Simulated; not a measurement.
# RuNaO2, r2SCAN0: a self-consistent calculation at fixed positions

Program: an electronic-structure code (development build), plane waves with its own PAW datasets. The cell matches entry 4343904 of the Crystallography Open Database, at 1.050 times its volume per atom.

## Input

Lengths are in Å, energies in eV and positions fractional. Keys for the starting density, mixing and convergence are left out.

```yaml
crystal:
  lattice:
    - [1.533729, 2.656496, 0.0]
    - [-1.533729, 2.656496, 0.0]
    - [0.0, -1.770994, 5.586984]
  atoms:
    - { symbol: Ru, position: [0.5, 0.5, 0.5], spin: 2.0 }
    - { symbol: Na, position: [0.0, 0.0, 0.0] }
    - { symbol: O, position: [0.235, 0.235, 0.705] }
    - { symbol: O, position: [0.765, 0.765, 0.295] }
kpoints:
  mp_grid: { grid: [7, 7, 3], shift: [0, 0, 0] }
magnetization:
  spin_polarized: true
scf:
  occupations: { method: fermi_dirac }
hamiltonian:
  pseudopotentials: { kind: paw }
  xc: r2scan0
basis:
  ecutwfc: 500
```

## Result

- Free energy: -8514.0870 eV per cell, -2128.5217 eV per atom (its zero depends on the PAW datasets)
- Energy extrapolated to zero smearing: -8514.0870 eV per cell
- Valence electrons: 37
- k-points at the start of the run: 44
- Spin: collinear
- Total spin moment of the cell: about 1.0 μB

Electrons near each atom are the smooth valence density's integral over a sphere (radii in Å: Ru 1.40, Na 1.40, O 0.95). The spheres may overlap, only waves up to 11 Å⁻¹ are summed, and the values aren't ionic charges. The spin moments are the program's own, from other spheres that don't overlap.

| Atom | Electrons | Spin moment, μB |
|---|---|---|
| Ru 1 | 15.19 | 0.72 |
| Na 2 | 8.41 | 0.00 |
| O 3 | 5.73 | 0.04 |
| O 4 | 5.73 | 0.04 |

Long-wave Fourier components of the smooth valence density, as its integral over the cell times exp(-iG·r), in electrons:

| h k l | d, Å | Re | Im |
|---|---|---|---|
| 0 0 1 | 5.587 | -8.62 | 0.00 |
| 0 0 2 | 2.793 | 8.11 | 0.00 |
| 0 1 0 | 2.624 | -1.26 | 0.00 |
| 1 0 0 | 2.624 | -1.26 | 0.00 |
| 1 1 -1 | 2.624 | -1.26 | 0.00 |
| 0 1 -1 | 2.532 | 6.43 | 0.00 |
| 1 0 -1 | 2.532 | 6.43 | 0.00 |
| 1 1 0 | 2.532 | 6.43 | 0.00 |
| 0 1 1 | 2.244 | 19.2 | 0.00 |
| 1 0 1 | 2.244 | 19.2 | 0.00 |
| 1 1 -2 | 2.244 | 19.2 | 0.00 |
| 0 1 -2 | 2.082 | 2.05 | 0.00 |
| 1 0 -2 | 2.082 | 2.05 | 0.00 |
| 1 1 1 | 2.082 | 2.05 | 0.00 |

This state isn't known to be the ground state.
